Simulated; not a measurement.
# H3CaNi, r2SCAN: a self-consistent calculation at fixed positions

Program: an electronic-structure code (development build), plane waves with its own PAW datasets. The cell matches entry 1528847 of the Crystallography Open Database, at 1.018 times its volume per atom.

## Input

Lengths are in Å, energies in eV and positions fractional. Keys for the starting density, mixing and convergence are left out.

```yaml
crystal:
  lattice:
    - [3.57238428, 0.0, 0.0]
    - [0.0, 3.57238428, 0.0]
    - [0.0, 0.0, 3.57238428]
  atoms:
    - { symbol: H, position: [0.5, 0.0, 0.0] }
    - { symbol: H, position: [0.0, 0.5, 0.0] }
    - { symbol: H, position: [0.0, 0.0, 0.5] }
    - { symbol: Ca, position: [0.5, 0.5, 0.5] }
    - { symbol: Ni, position: [0.0, 0.0, 0.0] }
kpoints:
  mp_grid: { grid: [5, 5, 5], shift: [0.0, 0.0, 0.0] }
magnetization:
  spin_polarized: false
scf:
  occupations: { method: fermi_dirac }
  lower_state_search: "off"
hamiltonian:
  pseudopotentials: { kind: paw }
  xc: r2scan
basis:
  ecutwfc: 500
```

## Result

- Free energy: -7717.2590 eV per cell, -1543.4518 eV per atom (its zero depends on the PAW datasets)
- Energy extrapolated to zero smearing: -7717.2297 eV per cell
- Valence electrons: 31
- k-points at the start of the run: 10
- Spin: not polarised

Electrons near each atom are the smooth valence density's integral over a sphere (radii in Å: H 0.66, Ca 1.40, Ni 1.38). The spheres may overlap, only waves up to 11 Å⁻¹ are summed, and the values aren't ionic charges.

| Atom | Electrons |
|---|---|
| H 1 | 0.68 |
| H 2 | 0.68 |
| H 3 | 0.68 |
| Ca 4 | 8.54 |
| Ni 5 | 17.88 |

Long-wave Fourier components of the smooth valence density, as its integral over the cell times exp(-iG·r), in electrons:

| h k l | d, Å | Re | Im |
|---|---|---|---|
| 0 0 1 | 3.572 | 9.10 | 0.00 |
| 0 1 0 | 3.572 | 9.10 | 0.00 |
| 1 0 0 | 3.572 | 9.10 | 0.00 |
| 0 1 1 | 2.526 | 16.6 | 0.00 |
| 0 1 -1 | 2.526 | 16.6 | 0.00 |
| 1 0 1 | 2.526 | 16.6 | 0.00 |
| 1 0 -1 | 2.526 | 16.6 | 0.00 |
| 1 1 0 | 2.526 | 16.6 | 0.00 |
| 1 -1 0 | 2.526 | 16.6 | 0.00 |
| 1 1 1 | 2.062 | 5.57 | 0.00 |
| 1 1 -1 | 2.062 | 5.57 | 0.00 |
| 1 -1 1 | 2.062 | 5.57 | 0.00 |
| 1 -1 -1 | 2.062 | 5.57 | 0.00 |
| 0 0 2 | 1.786 | 13.5 | 0.00 |

This state isn't known to be the ground state.
